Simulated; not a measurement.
# S4Bi8Te8, PBE: a self-consistent calculation at fixed positions

Program: an electronic-structure code (development build), plane waves with its own PAW datasets. The cell is strained, with displaced atoms. It was generated, and needn't be a real material.

## Input

Lengths are in Å, energies in eV and positions fractional. Keys for the starting density, mixing and convergence are left out.

```yaml
crystal:
  lattice:
    - [1.760717, -8.342759, 0.175561]
    - [1.767711, -3.82436, -7.172098]
    - [9.147799, 4.16836, -0.099296]
  atoms:
    - { symbol: S, position: [0.986623, 0.00856, 0.008868] }
    - { symbol: S, position: [0.001104, 0.521992, 0.031377] }
    - { symbol: S, position: [0.52232, 0.006688, 0.010542] }
    - { symbol: S, position: [0.530931, 0.504839, 0.981827] }
    - { symbol: Bi, position: [0.429617, 0.281756, 0.188662] }
    - { symbol: Bi, position: [0.369907, 0.778026, 0.173368] }
    - { symbol: Bi, position: [0.858967, 0.338159, 0.15897] }
    - { symbol: Bi, position: [0.87167, 0.8504, 0.192233] }
    - { symbol: Bi, position: [0.094752, 0.192543, 0.793058] }
    - { symbol: Bi, position: [0.135836, 0.756783, 0.800197] }
    - { symbol: Bi, position: [0.619571, 0.148842, 0.801766] }
    - { symbol: Bi, position: [0.647844, 0.674105, 0.840353] }
    - { symbol: Te, position: [0.303995, 5.0e-06, 0.366824] }
    - { symbol: Te, position: [0.293649, 0.641403, 0.37205] }
    - { symbol: Te, position: [0.795966, 0.100703, 0.36161] }
    - { symbol: Te, position: [0.788896, 0.627569, 0.372023] }
    - { symbol: Te, position: [0.19521, 0.367111, 0.635292] }
    - { symbol: Te, position: [0.22318, 0.894906, 0.591098] }
    - { symbol: Te, position: [0.72085, 0.428334, 0.655755] }
    - { symbol: Te, position: [0.746974, 0.838168, 0.64562] }
kpoints:
  mp_grid: { grid: [3, 3, 2], shift: [0.0, 0.0, 0.5] }
magnetization:
  spin_polarized: false
scf:
  occupations: { method: fermi_dirac, width: 0.011 }
  lower_state_search: "off"
hamiltonian:
  pseudopotentials: { kind: paw }
  xc: pbe
basis:
  ecutwfc: 420
```

## Result

- Free energy: -158618.7935 eV per cell, -7930.9397 eV per atom (its zero depends on the PAW datasets)
- Energy extrapolated to zero smearing: -158618.7935 eV per cell
- Valence electrons: 272
- k-points at the start of the run: 9
- Spin: not polarised

Electrons near each atom are the smooth valence density's integral over a sphere (radii in Å: S 1.32, Bi 1.40, Te 1.40). The spheres may overlap, only waves up to 11 Å⁻¹ are summed, and the values aren't ionic charges.

| Atom | Electrons |
|---|---|
| S 1 | 5.22 |
| S 2 | 5.16 |
| S 3 | 5.22 |
| S 4 | 5.31 |
| Bi 5 | 12.67 |
| Bi 6 | 12.89 |
| Bi 7 | 12.67 |
| Bi 8 | 12.82 |
| Bi 9 | 12.82 |
| Bi 10 | 12.72 |
| Bi 11 | 12.67 |
| Bi 12 | 12.83 |
| Te 13 | 14.21 |
| Te 14 | 14.19 |
| Te 15 | 14.23 |
| Te 16 | 14.05 |
| Te 17 | 14.11 |
| Te 18 | 14.16 |
| Te 19 | 14.17 |
| Te 20 | 14.12 |

Long-wave Fourier components of the smooth valence density, as its integral over the cell times exp(-iG·r), in electrons:

| h k l | d, Å | Re | Im |
|---|---|---|---|
| 0 0 1 | 9.723 | -14.7 | -0.05 |
| 1 0 0 | 7.255 | 2.05 | 9.94 |
| 0 1 0 | 7.250 | 10.7 | 18.8 |
| 1 1 0 | 7.182 | 10.3 | -14.6 |
| 1 0 -1 | 6.685 | -3.23 | 3.91 |
| 0 1 1 | 6.225 | 2.81 | -15.9 |
| 1 1 -1 | 6.135 | -4.95 | 18.8 |
| 1 1 1 | 5.475 | 7.91 | -6.07 |
| 0 1 -1 | 5.471 | -11.1 | -4.67 |
| 1 0 1 | 5.215 | -6.45 | 18.2 |
| 0 0 2 | 4.862 | -51.9 | -4.64 |
| 1 0 -2 | 4.617 | 0.40 | -2.19 |
| 0 1 2 | 4.314 | -16.4 | 16.7 |
| 1 1 -2 | 4.268 | -3.03 | -18.0 |

This state isn't known to be the ground state.
